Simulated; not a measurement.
# I2Ag5Se4P, revPBE: a self-consistent calculation at fixed positions

Program: an electronic-structure code (development build), plane waves with its own PAW datasets. The cell is a known structure type with other elements put in, then strained and with its atoms displaced. It was generated, and needn't be a real material.

## Input

Lengths are in Å, energies in eV and positions fractional. Keys for the starting density, mixing and convergence are left out.

```yaml
crystal:
  lattice:
    - [-7.716129, -0.105693, -0.225136]
    - [0.190161, -0.17922, 6.582647]
    - [0.17456, 6.072222, 3.131764]
  atoms:
    - { symbol: I, position: [0.494626, 0.28489, 0.656135] }
    - { symbol: I, position: [0.500354, 0.939148, 0.348738] }
    - { symbol: Ag, position: [0.780847, 0.685721, 0.378269] }
    - { symbol: Ag, position: [0.219224, 0.066535, 0.619008] }
    - { symbol: Ag, position: [0.21996, 0.681671, 0.37578] }
    - { symbol: Ag, position: [0.780017, 0.058383, 0.619236] }
    - { symbol: Se, position: [0.003579, 0.116394, 0.288521] }
    - { symbol: Se, position: [0.000569, 0.408153, 0.708598] }
    - { symbol: Ag, position: [0.496483, 0.39905, 0.005644] }
    - { symbol: Se, position: [0.769836, 0.648909, 0.000814] }
    - { symbol: Se, position: [0.22379, 0.654856, 0.000344] }
    - { symbol: P, position: [0.000145, 0.462302, 0.996584] }
kpoints:
  mp_grid: { grid: [3, 3, 3], shift: [0.5, 0.0, 0.5] }
magnetization:
  spin_polarized: false
scf:
  occupations: { method: gaussian, width: 0.0392 }
  lower_state_search: "off"
hamiltonian:
  pseudopotentials: { kind: paw }
  xc: revpbe
basis:
  ecutwfc: 420
```

## Result

- Free energy: -75672.4697 eV per cell, -6306.0391 eV per atom (its zero depends on the PAW datasets)
- Energy extrapolated to zero smearing: -75672.4697 eV per cell
- Valence electrons: 198
- k-points at the start of the run: 14
- Spin: not polarised

Electrons near each atom are the smooth valence density's integral over a sphere (radii in Å: I 1.40, Ag 1.40, Se 1.40, P 1.39). The spheres may overlap, only waves up to 11 Å⁻¹ are summed, and the values aren't ionic charges.

| Atom | Electrons |
|---|---|
| I 1 | 15.18 |
| I 2 | 15.16 |
| Ag 3 | 17.95 |
| Ag 4 | 18.04 |
| Ag 5 | 18.00 |
| Ag 6 | 17.92 |
| Se 7 | 15.05 |
| Se 8 | 15.16 |
| Ag 9 | 18.01 |
| Se 10 | 15.13 |
| Se 11 | 15.25 |
| P 12 | 5.24 |

Long-wave Fourier components of the smooth valence density, as its integral over the cell times exp(-iG·r), in electrons:

| h k l | d, Å | Re | Im |
|---|---|---|---|
| 1 0 0 | 7.704 | 3.10 | -1.18 |
| 0 0 1 | 6.153 | -23.7 | -1.04 |
| 0 1 0 | 5.929 | -7.15 | 4.21 |
| 0 1 1 | 5.668 | -7.62 | 4.46 |
| 1 0 -1 | 4.877 | -8.84 | -0.32 |
| 1 -1 0 | 4.791 | 1.35 | -6.43 |
| 1 0 1 | 4.742 | -8.90 | 0.09 |
| 1 -1 -1 | 4.712 | -0.42 | -7.52 |
| 1 1 0 | 4.612 | -1.66 | 7.27 |
| 1 1 1 | 4.431 | 1.49 | 4.78 |
| 2 0 0 | 3.852 | -12.0 | -0.19 |
| 0 1 -1 | 3.567 | -79.2 | 10.7 |
| 0 1 2 | 3.397 | -76.0 | 11.0 |
| 2 0 -1 | 3.308 | 12.5 | -0.89 |

This state isn't known to be the ground state.
